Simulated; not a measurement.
# Mg16O15, r2SCAN: a self-consistent calculation at fixed positions

Program: an electronic-structure code (development build), plane waves with its own PAW datasets. The cell is a crystal's, with a point defect. It was generated, and needn't be a real material.

## Input

Lengths are in Å, energies in eV and positions fractional. Keys for the starting density, mixing and convergence are left out.

```yaml
crystal:
  lattice:
    - [-4.27165136, 4.27165136, 4.27165136]
    - [4.27165136, -4.27165136, 4.27165136]
    - [4.27165136, 4.27165136, -4.27165136]
  atoms:
    - { symbol: Mg, position: [0.99545492, 0.99545492, 0.0], spin: 0.1667 }
    - { symbol: Mg, position: [0.99545492, 0.25, 0.74545492], spin: 0.1667 }
    - { symbol: Mg, position: [0.0, 0.5, 0.5] }
    - { symbol: Mg, position: [0.0, 0.75, 0.25] }
    - { symbol: Mg, position: [0.25, 0.99545492, 0.74545492], spin: 0.1667 }
    - { symbol: Mg, position: [0.25, 0.25, 0.5] }
    - { symbol: Mg, position: [0.25, 0.50454508, 0.25454508], spin: 0.1667 }
    - { symbol: Mg, position: [0.25, 0.75, 0.0] }
    - { symbol: Mg, position: [0.5, 0.0, 0.5] }
    - { symbol: Mg, position: [0.50454508, 0.25, 0.25454508], spin: 0.1667 }
    - { symbol: Mg, position: [0.50454508, 0.50454508, 0.0], spin: 0.1667 }
    - { symbol: Mg, position: [0.5, 0.75, 0.75] }
    - { symbol: Mg, position: [0.75, 0.0, 0.25] }
    - { symbol: Mg, position: [0.75, 0.25, 0.0] }
    - { symbol: Mg, position: [0.75, 0.5, 0.75] }
    - { symbol: Mg, position: [0.75, 0.75, 0.5] }
    - { symbol: O, position: [0.5, 0.5, 0.5] }
    - { symbol: O, position: [0.5, 0.75, 0.25] }
    - { symbol: O, position: [0.5, 0.0, 0.0] }
    - { symbol: O, position: [0.5, 0.25, 0.75] }
    - { symbol: O, position: [0.75, 0.5, 0.25] }
    - { symbol: O, position: [0.75, 0.75, 0.0] }
    - { symbol: O, position: [0.75, 0.0, 0.75] }
    - { symbol: O, position: [0.75, 0.25, 0.5] }
    - { symbol: O, position: [0.0, 0.5, 0.0] }
    - { symbol: O, position: [0.0, 0.75, 0.75] }
    - { symbol: O, position: [0.0, 0.0, 0.5] }
    - { symbol: O, position: [0.0, 0.25, 0.25] }
    - { symbol: O, position: [0.25, 0.5, 0.75] }
    - { symbol: O, position: [0.25, 0.75, 0.5] }
    - { symbol: O, position: [0.25, 0.0, 0.25] }
kpoints:
  mp_grid: { grid: [3, 3, 3], shift: [0.5, 0.5, 0.5] }
magnetization:
  spin_polarized: true
scf:
  occupations: { method: fermi_dirac, width: 0.0123 }
hamiltonian:
  pseudopotentials: { kind: paw }
  xc: r2scan
basis:
  ecutwfc: 500
total_charge: 1
```

## Result

- Free energy: -39409.7633 eV per cell, -1271.2827 eV per atom (its zero depends on the PAW datasets)
- Energy extrapolated to zero smearing: -39409.7633 eV per cell
- Valence electrons: 249
- k-points at the start of the run: 4
- Spin: collinear

Electrons near each atom are the smooth valence density's integral over a sphere (radii in Å: Mg 1.40, O 0.95). The spheres may overlap, only waves up to 11 Å⁻¹ are summed, and the values aren't ionic charges. The spin moments are the program's own, from other spheres that don't overlap.

| Atom | Electrons | Spin moment, μB |
|---|---|---|
| Mg 1 | 9.42 | 0.01 |
| Mg 2 | 9.42 | 0.01 |
| Mg 3 | 9.51 | 0.00 |
| Mg 4 | 9.51 | 0.00 |
| Mg 5 | 9.42 | 0.01 |
| Mg 6 | 9.52 | 0.00 |
| Mg 7 | 9.42 | 0.01 |
| Mg 8 | 9.52 | 0.00 |
| Mg 9 | 9.51 | 0.00 |
| Mg 10 | 9.42 | 0.01 |
| Mg 11 | 9.42 | 0.01 |
| Mg 12 | 9.51 | 0.00 |
| Mg 13 | 9.51 | 0.00 |
| Mg 14 | 9.52 | 0.00 |
| Mg 15 | 9.51 | 0.00 |
| Mg 16 | 9.52 | 0.00 |
| O 17 | 5.78 | 0.02 |
| O 18 | 5.78 | 0.02 |
| O 19 | 5.78 | 0.02 |
| O 20 | 5.78 | 0.02 |
| O 21 | 5.78 | 0.02 |
| O 22 | 5.80 | 0.00 |
| O 23 | 5.78 | 0.02 |
| O 24 | 5.80 | 0.00 |
| O 25 | 5.78 | 0.02 |
| O 26 | 5.78 | 0.02 |
| O 27 | 5.78 | 0.02 |
| O 28 | 5.78 | 0.02 |
| O 29 | 5.78 | 0.02 |
| O 30 | 5.80 | 0.00 |
| O 31 | 5.78 | 0.02 |

Long-wave Fourier components of the smooth valence density, as its integral over the cell times exp(-iG·r), in electrons:

| h k l | d, Å | Re | Im |
|---|---|---|---|
| 0 0 1 | 6.041 | -6.80 | 0.00 |
| 0 1 0 | 6.041 | 0.00 | 6.80 |
| 0 1 -1 | 6.041 | 0.00 | 6.80 |
| 1 0 0 | 6.041 | 0.00 | 6.80 |
| 1 0 -1 | 6.041 | 0.00 | 6.80 |
| 1 -1 0 | 6.041 | -6.80 | 0.00 |
| 1 1 -1 | 4.272 | 5.38 | 0.00 |
| 1 -1 1 | 4.272 | -5.38 | 0.00 |
| 1 -1 -1 | 4.272 | -5.38 | 0.00 |
| 0 1 1 | 3.488 | 0.00 | 5.86 |
| 0 1 -2 | 3.488 | 0.00 | 5.86 |
| 0 2 -1 | 3.488 | 5.86 | 0.00 |
| 1 0 1 | 3.488 | 0.00 | 5.86 |
| 1 0 -2 | 3.488 | 0.00 | 5.86 |

This state isn't known to be the ground state.
